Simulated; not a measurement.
# Mg2Mn4O8, PBE: a self-consistent calculation at fixed positions

Program: an electronic-structure code (development build), plane waves with its own PAW datasets. The cell is strained, with displaced atoms. It was generated, and needn't be a real material.

## Input

Lengths are in Å, energies in eV and positions fractional. Keys for the starting density, mixing and convergence are left out.

```yaml
crystal:
  lattice:
    - [0.01425, 5.741114, -0.055335]
    - [5.812453, 0.01425, -0.055235]
    - [2.958122, 2.922534, -4.708592]
  atoms:
    - { symbol: Mg, position: [0.994071, 0.997764, 0.008895] }
    - { symbol: Mg, position: [0.75377, 0.255977, 0.497684] }
    - { symbol: Mn, position: [0.870921, 0.621146, 0.762927] }
    - { symbol: Mn, position: [0.376718, 0.627902, 0.250665] }
    - { symbol: Mn, position: [0.368217, 0.619806, 0.75608] }
    - { symbol: Mn, position: [0.371961, 0.128223, 0.244685] }
    - { symbol: O, position: [0.616948, 0.366701, 0.25506] }
    - { symbol: O, position: [0.122536, 0.378463, 0.748397] }
    - { symbol: O, position: [0.135599, 0.382001, 0.2377] }
    - { symbol: O, position: [0.117896, 0.869897, 0.745333] }
    - { symbol: O, position: [0.118003, 0.869975, 0.263294] }
    - { symbol: O, position: [0.626968, 0.373948, 0.75591] }
    - { symbol: O, position: [0.627145, 0.874681, 0.252668] }
    - { symbol: O, position: [0.622853, 0.871193, 0.753142] }
kpoints:
  mp_grid: { grid: [4, 4, 4], shift: [0.0, 0.5, 0.5] }
magnetization:
  spin_polarized: false
scf:
  occupations: { method: fermi_dirac }
  lower_state_search: "off"
hamiltonian:
  pseudopotentials: { kind: paw }
  xc: pbe
basis:
  ecutwfc: 420
```

## Result

- Free energy: -23982.4313 eV per cell, -1713.0308 eV per atom (its zero depends on the PAW datasets)
- Energy extrapolated to zero smearing: -23982.0510 eV per cell
- Valence electrons: 128
- k-points at the start of the run: 32
- Spin: not polarised

Electrons near each atom are the smooth valence density's integral over a sphere (radii in Å: Mg 1.40, Mn 1.40, O 0.95). The spheres may overlap, only waves up to 11 Å⁻¹ are summed, and the values aren't ionic charges.

| Atom | Electrons |
|---|---|
| Mg 1 | 10.43 |
| Mg 2 | 10.33 |
| Mn 3 | 14.72 |
| Mn 4 | 14.56 |
| Mn 5 | 14.58 |
| Mn 6 | 14.64 |
| O 7 | 5.65 |
| O 8 | 5.66 |
| O 9 | 5.67 |
| O 10 | 5.64 |
| O 11 | 5.65 |
| O 12 | 5.65 |
| O 13 | 5.67 |
| O 14 | 5.64 |

Long-wave Fourier components of the smooth valence density, as its integral over the cell times exp(-iG·r), in electrons:

| h k l | d, Å | Re | Im |
|---|---|---|---|
| 0 1 1 | 4.972 | -10.5 | -10.6 |
| 1 0 1 | 4.928 | -10.0 | 10.2 |
| 0 1 0 | 4.887 | -10.7 | 9.47 |
| 1 0 0 | 4.844 | -9.08 | -9.35 |
| 0 0 1 | 4.652 | 1.65 | -0.61 |
| 1 1 1 | 4.093 | -1.15 | 0.31 |
| 1 -1 0 | 4.074 | 0.36 | 0.13 |
| 1 1 2 | 3.115 | 14.3 | -0.72 |
| 1 -1 1 | 3.066 | 14.3 | -0.86 |
| 1 -1 -1 | 3.065 | 14.3 | 1.34 |
| 1 1 0 | 3.033 | 14.2 | 1.46 |
| 0 2 1 | 2.906 | 14.1 | -0.35 |
| 2 0 1 | 2.870 | 13.9 | 0.77 |
| 0 1 2 | 2.758 | 18.4 | -22.7 |

This state isn't known to be the ground state.
